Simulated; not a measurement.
# Co2Cr2S4, LDA: a self-consistent calculation at fixed positions

Program: an electronic-structure code (development build), plane waves with its own PAW datasets. The cell is a known structure type with other elements put in, at an estimated volume. It was generated, and needn't be a real material.

## Input

Lengths are in Å, energies in eV and positions fractional. Keys for the starting density, mixing and convergence are left out.

```yaml
crystal:
  lattice:
    - [0.0, 5.27286446, 0.0]
    - [5.27286446, 0.0, 0.0]
    - [2.63643173, 2.63643173, -5.18229987]
  atoms:
    - { symbol: Co, position: [0.0, 0.0, 0.0], spin: 3, spin_axis: [0.32023, 0.70796, -0.62947] }
    - { symbol: Co, position: [0.75, 0.25, 0.5], spin: 3, spin_axis: [-0.45137, 0.09514, 0.88725] }
    - { symbol: Cr, position: [0.5, 0.5, 0.0], spin: 3, spin_axis: [0.32023, 0.70796, -0.62947] }
    - { symbol: Cr, position: [0.25, 0.75, 0.5], spin: 3, spin_axis: [-0.45137, 0.09514, 0.88725] }
    - { symbol: S, position: [0.375, 0.395, 0.75] }
    - { symbol: S, position: [0.605, 0.125, 0.25] }
    - { symbol: S, position: [0.875, 0.855, 0.75] }
    - { symbol: S, position: [0.145, 0.625, 0.25] }
kpoints:
  mp_grid: { grid: [4, 4, 4], shift: [0.0, 0.0, 0.0] }
magnetization:
  noncollinear: true
  spin_orbit: false
scf:
  occupations: { method: fermi_dirac, width: 0.0109 }
hamiltonian:
  pseudopotentials: { kind: paw }
  xc: lda
basis:
  ecutwfc: 420
```

## Result

- Free energy: -20251.5721 eV per cell, -2531.4465 eV per atom (its zero depends on the PAW datasets)
- Energy extrapolated to zero smearing: -20251.5701 eV per cell
- Valence electrons: 86
- k-points at the start of the run: 13
- Spin: spinor wavefunctions
- Total spin moment of the cell: about (0.3, -1.8, -0.6) μB

Electrons near each atom are the smooth valence density's integral over a sphere (radii in Å: Co 1.39, Cr 1.40, S 1.32). The spheres may overlap, only waves up to 11 Å⁻¹ are summed, and the values aren't ionic charges. The spin moments are the program's own, under a smooth weight round each atom that overlaps its neighbours', so an atom can show some of a neighbour's spin and they needn't add up to the total.

| Atom | Electrons | Spin moment (x, y, z), μB |
|---|---|---|
| Co 1 | 16.57 | -0.23, 1.41, 0.45 |
| Co 2 | 16.57 | -0.23, 1.41, 0.45 |
| Cr 3 | 13.85 | 0.35, -2.12, -0.68 |
| Cr 4 | 13.85 | 0.35, -2.12, -0.68 |
| S 5 | 5.56 | 0.00, -0.01, -0.01 |
| S 6 | 5.56 | 0.00, -0.01, -0.01 |
| S 7 | 5.56 | 0.00, -0.01, -0.01 |
| S 8 | 5.56 | 0.00, -0.01, -0.01 |

Long-wave Fourier components of the smooth valence density, as its integral over the cell times exp(-iG·r), in electrons:

| h k l | d, Å | Re | Im |
|---|---|---|---|
| 0 1 0 | 4.700 | 2.45 | -2.45 |
| 0 1 1 | 4.700 | 2.45 | 2.45 |
| 1 0 0 | 4.700 | 2.45 | 2.45 |
| 1 0 1 | 4.700 | 2.45 | -2.45 |
| 1 -1 1 | 3.027 | 44.0 | 10.5 |
| 1 -1 -1 | 3.027 | 44.0 | -10.5 |
| 1 1 0 | 3.027 | 44.0 | 10.5 |
| 1 1 2 | 3.027 | 44.0 | -10.5 |
| 0 1 2 | 2.890 | 3.64 | -3.64 |
| 0 1 -1 | 2.890 | 3.64 | 3.64 |
| 1 0 2 | 2.890 | 3.64 | 3.64 |
| 1 0 -1 | 2.890 | 3.64 | -3.64 |
| 0 2 1 | 2.636 | 32.6 | 0.00 |
| 2 0 1 | 2.636 | 32.6 | 0.00 |

This state isn't known to be the ground state.
